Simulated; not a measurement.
# Pt4Dy2Si4, PBE: a self-consistent calculation at fixed positions

Program: an electronic-structure code (development build), plane waves with its own PAW datasets. The cell is a slab in vacuum. It was generated, and needn't be a real material.

## Input

Lengths are in Å, energies in eV and positions fractional. Keys for the starting density, mixing and convergence are left out.

```yaml
crystal:
  lattice:
    - [5.769023, 0.0, 0.0]
    - [1.603028, -4.027642, 0.0]
    - [0.0, 0.0, 19.744837]
  atoms:
    - { symbol: Pt, position: [0.666381, 0.125226, 0.126953] }
    - { symbol: Pt, position: [0.925808, 0.886639, 0.319667] }
    - { symbol: Pt, position: [0.536321, 0.719906, 0.025066] }
    - { symbol: Pt, position: [0.804, 0.501201, 0.224349] }
    - { symbol: Dy, position: [0.239264, 0.812583, 0.175894] }
    - { symbol: Dy, position: [0.489522, 0.586339, 0.371523] }
    - { symbol: Si, position: [0.31497, 0.336171, 0.049383] }
    - { symbol: Si, position: [0.58053, 0.101104, 0.245767] }
    - { symbol: Si, position: [0.894788, 0.522134, 0.099039] }
    - { symbol: Si, position: [0.145568, 0.29674, 0.300553] }
kpoints:
  mp_grid: { grid: [4, 5, 1], shift: [0.5, 0.5, 0.0] }
magnetization:
  spin_polarized: false
scf:
  occupations: { method: fermi_dirac }
  lower_state_search: "off"
hamiltonian:
  pseudopotentials: { kind: paw }
  xc: pbe
basis:
  ecutwfc: 420
```

## Result

- Free energy: -73844.3598 eV per cell, -7384.4360 eV per atom (its zero depends on the PAW datasets)
- Energy extrapolated to zero smearing: -73843.5016 eV per cell
- Valence electrons: 128
- k-points at the start of the run: 10
- Spin: not polarised

Electrons near each atom are the smooth valence density's integral over a sphere (radii in Å: Pt 1.40, Dy 1.40, Si 1.40). The spheres may overlap, only waves up to 11 Å⁻¹ are summed, and the values aren't ionic charges.

| Atom | Electrons |
|---|---|
| Pt 1 | 17.13 |
| Pt 2 | 17.09 |
| Pt 3 | 16.91 |
| Pt 4 | 17.18 |
| Dy 5 | 17.84 |
| Dy 6 | 17.80 |
| Si 7 | 3.37 |
| Si 8 | 3.75 |
| Si 9 | 3.53 |
| Si 10 | 3.55 |

Long-wave Fourier components of the smooth valence density, as its integral over the cell times exp(-iG·r), in electrons:

| h k l | d, Å | Re | Im |
|---|---|---|---|
| 0 0 1 | 19.745 | 26.3 | -92.0 |
| 0 0 2 | 9.872 | -26.0 | -14.4 |
| 0 0 3 | 6.582 | 9.92 | -9.00 |
| 1 0 0 | 5.360 | -18.8 | 18.3 |
| 1 0 1 | 5.173 | 1.10 | 6.20 |
| 1 0 -1 | 5.173 | -26.6 | 3.43 |
| 0 0 4 | 4.936 | -12.8 | -5.56 |
| 1 0 2 | 4.711 | -22.7 | -2.51 |
| 1 0 -2 | 4.711 | -27.5 | -8.72 |
| 1 0 3 | 4.156 | -11.3 | 31.3 |
| 1 0 -3 | 4.156 | -7.61 | -20.6 |
| 0 1 0 | 4.028 | -5.13 | 29.7 |
| 1 1 0 | 4.010 | 25.6 | -10.5 |
| 0 0 5 | 3.949 | 16.0 | 17.4 |

This state isn't known to be the ground state.
